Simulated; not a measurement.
# Si2Gd2Cu2Se6, PBE: a self-consistent calculation at fixed positions

Program: an electronic-structure code (development build), plane waves with its own PAW datasets. The cell is a known structure type with other elements put in, then strained and with its atoms displaced. It was generated, and needn't be a real material.

## Input

Lengths are in Å, energies in eV and positions fractional. Keys for the starting density, mixing and convergence are left out.

```yaml
crystal:
  lattice:
    - [3.929172, 0.068426, 0.077684]
    - [1.850975, -6.684766, 0.067416]
    - [-0.198099, 0.043885, -10.341071]
  atoms:
    - { symbol: Si, position: [0.752383, 0.503603, 0.750332] }
    - { symbol: Si, position: [0.244122, 0.494266, 0.249397] }
    - { symbol: Gd, position: [0.988194, 0.998929, 1.7e-05] }
    - { symbol: Gd, position: [0.977568, 0.999763, 0.500722] }
    - { symbol: Cu, position: [0.463385, 0.069324, 0.750663] }
    - { symbol: Cu, position: [0.536327, 0.932256, 0.249167] }
    - { symbol: Se, position: [0.35419, 0.267219, 0.938732] }
    - { symbol: Se, position: [0.640651, 0.725996, 0.436803] }
    - { symbol: Se, position: [0.637885, 0.727725, 0.060416] }
    - { symbol: Se, position: [0.350025, 0.283565, 0.558622] }
    - { symbol: Se, position: [0.065177, 0.856663, 0.748658] }
    - { symbol: Se, position: [0.924507, 0.143564, 0.247359] }
kpoints:
  mp_grid: { grid: [5, 3, 2], shift: [0.0, 0.5, 0.5] }
magnetization:
  spin_polarized: false
scf:
  occupations: { method: fermi_dirac }
  lower_state_search: "off"
hamiltonian:
  pseudopotentials: { kind: paw }
  xc: pbe
basis:
  ecutwfc: 420
```

## Result

- Free energy: -65993.0475 eV per cell, -5499.4206 eV per atom (its zero depends on the PAW datasets)
- Energy extrapolated to zero smearing: -65992.2264 eV per cell
- Valence electrons: 178
- k-points at the start of the run: 15
- Spin: not polarised

Electrons near each atom are the smooth valence density's integral over a sphere (radii in Å: Si 1.40, Gd 1.40, Cu 1.40, Se 1.40). The spheres may overlap, only waves up to 11 Å⁻¹ are summed, and the values aren't ionic charges.

| Atom | Electrons |
|---|---|
| Si 1 | 2.47 |
| Si 2 | 2.47 |
| Gd 3 | 16.04 |
| Gd 4 | 16.00 |
| Cu 5 | 18.71 |
| Cu 6 | 18.73 |
| Se 7 | 15.07 |
| Se 8 | 15.06 |
| Se 9 | 15.05 |
| Se 10 | 15.01 |
| Se 11 | 15.16 |
| Se 12 | 15.17 |

Long-wave Fourier components of the smooth valence density, as its integral over the cell times exp(-iG·r), in electrons:

| h k l | d, Å | Re | Im |
|---|---|---|---|
| 0 0 1 | 10.335 | 0.33 | -0.26 |
| 0 1 0 | 6.716 | 67.4 | 0.02 |
| 0 1 -1 | 5.656 | -11.4 | -0.13 |
| 0 1 1 | 5.607 | 14.8 | -0.29 |
| 0 0 2 | 5.167 | 2.30 | -0.19 |
| 0 1 -2 | 4.114 | -21.5 | -0.21 |
| 0 1 2 | 4.077 | -21.3 | 0.09 |
| 1 0 0 | 3.803 | -14.4 | 2.58 |
| 1 1 0 | 3.733 | -18.1 | 2.92 |
| 1 0 -1 | 3.611 | -29.2 | -1.41 |
| 1 1 -1 | 3.557 | 26.8 | -1.33 |
| 1 0 1 | 3.529 | 28.3 | 0.40 |
| 1 1 1 | 3.467 | -27.6 | -1.90 |
| 0 0 3 | 3.445 | -0.70 | -0.20 |

This state isn't known to be the ground state.
